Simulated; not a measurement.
# Pr2O6Cd2, PBEsol: a self-consistent calculation at fixed positions

Program: an electronic-structure code (development build), plane waves with its own PAW datasets. The cell is a known structure type with other elements put in, at an estimated volume. It was generated, and needn't be a real material.

## Input

Lengths are in Å, energies in eV and positions fractional. Keys for the starting density, mixing and convergence are left out.

```yaml
crystal:
  lattice:
    - [2.776226, 1.602858, 4.513371]
    - [-2.776226, 1.602858, 4.513371]
    - [0.0, -3.205705, 4.513371]
  atoms:
    - { symbol: Pr, position: [0.25, 0.25, 0.25] }
    - { symbol: Pr, position: [0.75, 0.75, 0.75] }
    - { symbol: O, position: [0.7887, 0.7113, 0.25] }
    - { symbol: O, position: [0.25, 0.7887, 0.7113] }
    - { symbol: O, position: [0.7113, 0.25, 0.7887] }
    - { symbol: O, position: [0.2113, 0.2887, 0.75] }
    - { symbol: O, position: [0.75, 0.2113, 0.2887] }
    - { symbol: O, position: [0.2887, 0.75, 0.2113] }
    - { symbol: Cd, position: [0.0, 0.0, 0.0] }
    - { symbol: Cd, position: [0.5, 0.5, 0.5] }
kpoints:
  mp_grid: { grid: [4, 4, 4], shift: [0.0, 0.0, 0.0] }
magnetization:
  spin_polarized: false
scf:
  occupations: { method: fermi_dirac }
  lower_state_search: "off"
hamiltonian:
  pseudopotentials: { kind: paw }
  xc: pbesol
basis:
  ecutwfc: 420
```

## Result

- Free energy: -33415.3788 eV per cell, -3341.5379 eV per atom (its zero depends on the PAW datasets)
- Energy extrapolated to zero smearing: -33414.8788 eV per cell
- Valence electrons: 102
- k-points at the start of the run: 13
- Spin: not polarised

Electrons near each atom are the smooth valence density's integral over a sphere (radii in Å: Pr 1.40, O 0.95, Cd 1.40). The spheres may overlap, only waves up to 11 Å⁻¹ are summed, and the values aren't ionic charges.

| Atom | Electrons |
|---|---|
| Pr 1 | 10.27 |
| Pr 2 | 10.27 |
| O 3 | 5.71 |
| O 4 | 5.71 |
| O 5 | 5.71 |
| O 6 | 5.71 |
| O 7 | 5.71 |
| O 8 | 5.71 |
| Cd 9 | 20.11 |
| Cd 10 | 20.11 |

Long-wave Fourier components of the smooth valence density, as its integral over the cell times exp(-iG·r), in electrons:

| h k l | d, Å | Re | Im |
|---|---|---|---|
| 0 1 1 | 3.920 | 25.5 | 0.00 |
| 1 0 1 | 3.920 | 25.5 | 0.00 |
| 1 1 0 | 3.920 | 25.5 | 0.00 |
| 0 1 -1 | 2.776 | 26.3 | 0.00 |
| 1 0 -1 | 2.776 | 26.3 | 0.00 |
| 1 -1 0 | 2.776 | 26.3 | 0.00 |
| 1 1 2 | 2.768 | 27.2 | 0.00 |
| 1 2 1 | 2.768 | 27.2 | 0.00 |
| 2 1 1 | 2.768 | 27.2 | 0.00 |
| 0 1 2 | 2.365 | 7.07 | 0.00 |
| 0 2 1 | 2.365 | -7.07 | 0.00 |
| 1 0 2 | 2.365 | -7.07 | 0.00 |
| 2 0 1 | 2.365 | 7.07 | 0.00 |
| 2 1 0 | 2.365 | -7.07 | 0.00 |

This state isn't known to be the ground state.
